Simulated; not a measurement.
# VCu, PBE: a self-consistent calculation at fixed positions

Program: an electronic-structure code (development build), plane waves with its own PAW datasets. The system is an isolated atom, molecule or cluster in a periodic box.

## Input

Lengths are in Å, energies in eV and positions fractional. Keys for the starting density, mixing and convergence are left out.

```yaml
crystal:
  lattice:
    - [12.221438, 0.0, 0.0]
    - [0.0, 11.197225, 0.0]
    - [0.0, 0.0, 12.75527]
  atoms:
    - { symbol: V, position: [0.691322, 0.984158, 0.697461] }
    - { symbol: Cu, position: [0.510668, 0.82868, 0.768628] }
kpoints:
  mp_grid: { grid: [1, 1, 1], shift: [0.0, 0.0, 0.0] }
magnetization:
  spin_polarized: false
scf:
  occupations: { method: fermi_dirac, width: 0.051 }
  lower_state_search: "off"
hamiltonian:
  pseudopotentials: { kind: paw }
  xc: pbe
basis:
  ecutwfc: 420
```

## Result

- Free energy: -9527.7899 eV per cell, -4763.8949 eV per atom (its zero depends on the PAW datasets)
- Energy extrapolated to zero smearing: -9527.6500 eV per cell
- Valence electrons: 32
- k-points at the start of the run: 1
- Spin: not polarised

Electrons near each atom are the smooth valence density's integral over a sphere (radii in Å: V 1.40, Cu 1.40). The spheres may overlap, only waves up to 11 Å⁻¹ are summed, and the values aren't ionic charges.

| Atom | Electrons |
|---|---|
| V 1 | 11.47 |
| Cu 2 | 17.98 |

Long-wave Fourier components of the smooth valence density, as its integral over the cell times exp(-iG·r), in electrons:

| h k l | d, Å | Re | Im |
|---|---|---|---|
| 0 0 1 | 12.755 | -1.85 | 30.4 |
| 1 0 0 | 12.221 | -23.2 | 12.9 |
| 0 1 0 | 11.197 | 21.2 | 17.7 |
| 1 0 1 | 8.825 | -12.6 | -25.8 |
| 1 0 -1 | 8.825 | 11.2 | 18.9 |
| 0 1 1 | 8.415 | -20.0 | 21.4 |
| 0 1 -1 | 8.415 | 14.4 | -18.5 |
| 1 1 0 | 8.256 | -15.4 | -4.78 |
| 1 -1 0 | 8.256 | -10.7 | 28.1 |
| 1 1 1 | 6.931 | 5.92 | -19.7 |
| 1 1 -1 | 6.931 | -4.64 | 9.63 |
| 1 -1 1 | 6.931 | -26.6 | -12.0 |
| 1 -1 -1 | 6.931 | 26.9 | 8.61 |
| 0 0 2 | 6.378 | -26.3 | -2.83 |

A later search on this cell and these settings reached a state 2.4 meV per atom lower, so the state above isn't the ground state.
